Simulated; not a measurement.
# Ag2K2F8, PBE with spin-orbit coupling: a self-consistent calculation at fixed positions

Program: an electronic-structure code (development build), plane waves with its own PAW datasets. The cell is strained, with displaced atoms. It was generated, and needn't be a real material.

## Input

Lengths are in Å, energies in eV and positions fractional. Keys for the starting density, mixing and convergence are left out.

```yaml
crystal:
  lattice:
    - [0.051499, 5.856061, -0.13457]
    - [5.902582, 0.051499, 0.160726]
    - [2.825168, 3.080937, -5.601961]
  atoms:
    - { symbol: Ag, position: [0.490279, 0.007277, 3.5e-05] }
    - { symbol: Ag, position: [0.998368, 0.510993, 0.000572] }
    - { symbol: K, position: [0.244073, 0.245063, 0.501194] }
    - { symbol: K, position: [0.749848, 0.747441, 0.504895] }
    - { symbol: F, position: [0.788246, 0.274439, 0.764624] }
    - { symbol: F, position: [0.263709, 0.472642, 0.773905] }
    - { symbol: F, position: [0.46099, 0.940034, 0.765169] }
    - { symbol: F, position: [0.970288, 0.783971, 0.744792] }
    - { symbol: F, position: [0.723335, 0.535922, 0.23498] }
    - { symbol: F, position: [0.204855, 0.71391, 0.252211] }
    - { symbol: F, position: [0.049239, 0.216936, 0.232512] }
    - { symbol: F, position: [0.528411, 0.038513, 0.240291] }
kpoints:
  mp_grid: { grid: [4, 4, 3], shift: [0.5, 0.5, 0.5] }
magnetization:
  noncollinear: true
  spin_orbit: true
scf:
  occupations: { method: fermi_dirac, width: 0.0459 }
hamiltonian:
  pseudopotentials: { kind: paw_fr }
  xc: pbe
basis:
  ecutwfc: 420
```

## Result

- Free energy: -24725.9490 eV per cell, -2060.4957 eV per atom (its zero depends on the PAW datasets)
- Energy extrapolated to zero smearing: -24725.9490 eV per cell
- Valence electrons: 112
- k-points at the start of the run: 24
- Spin: spinor wavefunctions, with every site's spin moment under 0.01 μB

Electrons near each atom are the smooth valence density's integral over a sphere (radii in Å: Ag 1.40, K 1.40, F 0.96). The spheres may overlap, only waves up to 11 Å⁻¹ are summed, and the values aren't ionic charges.

| Atom | Electrons |
|---|---|
| Ag 1 | 18.60 |
| Ag 2 | 19.33 |
| K 3 | 7.88 |
| K 4 | 7.89 |
| F 5 | 6.68 |
| F 6 | 6.82 |
| F 7 | 6.69 |
| F 8 | 6.66 |
| F 9 | 6.81 |
| F 10 | 6.66 |
| F 11 | 6.65 |
| F 12 | 6.70 |

Long-wave Fourier components of the smooth valence density, as its integral over the cell times exp(-iG·r), in electrons:

| h k l | d, Å | Re | Im |
|---|---|---|---|
| 0 0 1 | 5.604 | 21.8 | 0.15 |
| 0 1 0 | 5.340 | 0.03 | 1.49 |
| 1 0 1 | 5.288 | -1.22 | -0.32 |
| 0 1 1 | 5.104 | -2.17 | -0.84 |
| 1 0 0 | 5.091 | 1.93 | -2.00 |
| 1 1 1 | 4.194 | -30.6 | 1.55 |
| 1 -1 0 | 4.113 | -31.9 | -2.23 |
| 1 -1 1 | 3.434 | -41.3 | -2.27 |
| 1 1 0 | 3.367 | -38.6 | -0.29 |
| 1 1 2 | 3.348 | -39.3 | 1.86 |
| 0 1 -1 | 3.237 | 0.75 | -1.25 |
| 1 0 2 | 3.217 | 0.96 | -1.44 |
| 1 -1 -1 | 3.209 | -34.8 | -0.25 |
| 1 0 -1 | 3.085 | -0.37 | -1.13 |

This state isn't known to be the ground state.
